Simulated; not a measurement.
# Ir4Rh4As4, r2SCAN: a self-consistent calculation at fixed positions

Program: an electronic-structure code (development build), plane waves with its own PAW datasets. The cell is a known structure type with other elements put in, at an estimated volume. It was generated, and needn't be a real material.

## Input

Lengths are in Å, energies in eV and positions fractional. Keys for the starting density, mixing and convergence are left out.

```yaml
crystal:
  lattice:
    - [6.104567, 0.0, 0.0]
    - [0.0, 3.864094, 0.0]
    - [0.0, 0.0, 7.250592]
  atoms:
    - { symbol: Ir, position: [0.86, 0.25, 0.06] }
    - { symbol: Ir, position: [0.64, 0.75, 0.56] }
    - { symbol: Ir, position: [0.36, 0.25, 0.44] }
    - { symbol: Ir, position: [0.14, 0.75, 0.94] }
    - { symbol: Rh, position: [0.97, 0.25, 0.677] }
    - { symbol: Rh, position: [0.53, 0.75, 0.177] }
    - { symbol: Rh, position: [0.47, 0.25, 0.823] }
    - { symbol: Rh, position: [0.03, 0.75, 0.323] }
    - { symbol: As, position: [0.247, 0.25, 0.121] }
    - { symbol: As, position: [0.253, 0.75, 0.621] }
    - { symbol: As, position: [0.747, 0.25, 0.379] }
    - { symbol: As, position: [0.753, 0.75, 0.879] }
kpoints:
  mp_grid: { grid: [3, 5, 3], shift: [0.0, 0.0, 0.5] }
magnetization:
  spin_polarized: false
scf:
  occupations: { method: cold, width: 0.0431 }
  lower_state_search: "off"
hamiltonian:
  pseudopotentials: { kind: paw }
  xc: r2scan
basis:
  ecutwfc: 500
```

## Result

- Free energy: -92915.7505 eV per cell, -7742.9792 eV per atom (its zero depends on the PAW datasets)
- Energy extrapolated to zero smearing: -92915.7506 eV per cell
- Valence electrons: 196
- k-points at the start of the run: 12
- Spin: not polarised

Electrons near each atom are the smooth valence density's integral over a sphere (radii in Å: Ir 1.40, Rh 1.40, As 1.40). The spheres may overlap, only waves up to 11 Å⁻¹ are summed, and the values aren't ionic charges.

| Atom | Electrons |
|---|---|
| Ir 1 | 16.41 |
| Ir 2 | 16.41 |
| Ir 3 | 16.41 |
| Ir 4 | 16.41 |
| Rh 5 | 16.35 |
| Rh 6 | 16.35 |
| Rh 7 | 16.35 |
| Rh 8 | 16.35 |
| As 9 | 14.81 |
| As 10 | 14.81 |
| As 11 | 14.81 |
| As 12 | 14.81 |

Long-wave Fourier components of the smooth valence density, as its integral over the cell times exp(-iG·r), in electrons:

| h k l | d, Å | Re | Im |
|---|---|---|---|
| 1 0 1 | 4.670 | 8.40 | 0.00 |
| 1 0 -1 | 4.670 | 8.40 | 0.00 |
| 0 0 2 | 3.625 | 6.46 | 0.00 |
| 0 1 1 | 3.410 | -3.85 | 0.00 |
| 0 1 -1 | 3.410 | 3.85 | 0.00 |
| 1 0 2 | 3.117 | -12.5 | 0.00 |
| 1 0 -2 | 3.117 | 12.5 | 0.00 |
| 2 0 0 | 3.052 | -7.42 | 0.00 |
| 1 1 1 | 2.977 | -4.00 | 0.00 |
| 1 1 -1 | 2.977 | -4.00 | 0.00 |
| 1 -1 1 | 2.977 | 4.00 | 0.00 |
| 1 -1 -1 | 2.977 | 4.00 | 0.00 |
| 2 0 1 | 2.813 | -0.89 | 0.00 |
| 2 0 -1 | 2.813 | 0.89 | 0.00 |

This state isn't known to be the ground state.
